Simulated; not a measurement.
# P2ZrH2O6, PBE: a self-consistent calculation at fixed positions

Program: an electronic-structure code (development build), plane waves with its own PAW datasets. The cell is strained, with displaced atoms. It was generated, and needn't be a real material.

## Input

Lengths are in Å, energies in eV and positions fractional. Keys for the starting density, mixing and convergence are left out.

```yaml
crystal:
  lattice:
    - [5.520318, -0.077077, -0.115383]
    - [-2.826909, 4.833972, -0.001856]
    - [-0.118812, -0.070803, 5.508695]
  atoms:
    - { symbol: P, position: [0.308255, 0.64194, 0.329332] }
    - { symbol: P, position: [0.665417, 0.29997, 0.720316] }
    - { symbol: Zr, position: [0.013692, 0.015783, 0.983612] }
    - { symbol: H, position: [0.347037, 0.654377, 0.546583] }
    - { symbol: H, position: [0.673379, 0.327355, 0.44834] }
    - { symbol: O, position: [0.219461, 0.870868, 0.226418] }
    - { symbol: O, position: [0.192906, 0.370085, 0.221832] }
    - { symbol: O, position: [0.647444, 0.814753, 0.228103] }
    - { symbol: O, position: [0.845634, 0.198966, 0.781812] }
    - { symbol: O, position: [0.862851, 0.662846, 0.807703] }
    - { symbol: O, position: [0.389504, 0.196247, 0.78068] }
kpoints:
  mp_grid: { grid: [4, 4, 3], shift: [0.5, 0.0, 0.0] }
magnetization:
  spin_polarized: false
scf:
  occupations: { method: fermi_dirac }
  lower_state_search: "off"
hamiltonian:
  pseudopotentials: { kind: paw }
  xc: pbe
basis:
  ecutwfc: 420
```

## Result

- Free energy: -9135.5237 eV per cell, -830.5022 eV per atom (its zero depends on the PAW datasets)
- Energy extrapolated to zero smearing: -9135.5237 eV per cell
- Valence electrons: 60
- k-points at the start of the run: 24
- Spin: not polarised

Electrons near each atom are the smooth valence density's integral over a sphere (radii in Å: P 1.39, Zr 1.40, H 0.66, O 0.95). The spheres may overlap, only waves up to 11 Å⁻¹ are summed, and the values aren't ionic charges.

| Atom | Electrons |
|---|---|
| P 1 | 8.02 |
| P 2 | 9.26 |
| Zr 3 | 10.29 |
| H 4 | 0.94 |
| H 5 | 0.70 |
| O 6 | 5.75 |
| O 7 | 6.03 |
| O 8 | 5.71 |
| O 9 | 6.10 |
| O 10 | 5.76 |
| O 11 | 6.09 |

Long-wave Fourier components of the smooth valence density, as its integral over the cell times exp(-iG·r), in electrons:

| h k l | d, Å | Re | Im |
|---|---|---|---|
| 0 0 1 | 5.504 | 11.8 | 0.69 |
| 1 -1 0 | 4.841 | 6.50 | -0.28 |
| 0 1 0 | 4.793 | 7.64 | -1.86 |
| 1 0 0 | 4.722 | 7.01 | -1.69 |
| 1 -1 -1 | 3.680 | -3.79 | -0.28 |
| 1 0 -1 | 3.675 | 22.5 | -2.20 |
| 0 1 -1 | 3.662 | -4.76 | -0.68 |
| 1 -1 1 | 3.591 | 21.5 | -2.82 |
| 0 1 1 | 3.568 | 21.0 | -0.84 |
| 1 0 1 | 3.499 | -3.73 | 3.12 |
| 1 -2 0 | 2.800 | 0.93 | -3.17 |
| 2 -1 0 | 2.757 | 1.11 | 0.49 |
| 0 0 2 | 2.752 | -18.6 | 3.89 |
| 1 1 0 | 2.731 | 0.63 | -0.12 |

This state isn't known to be the ground state.
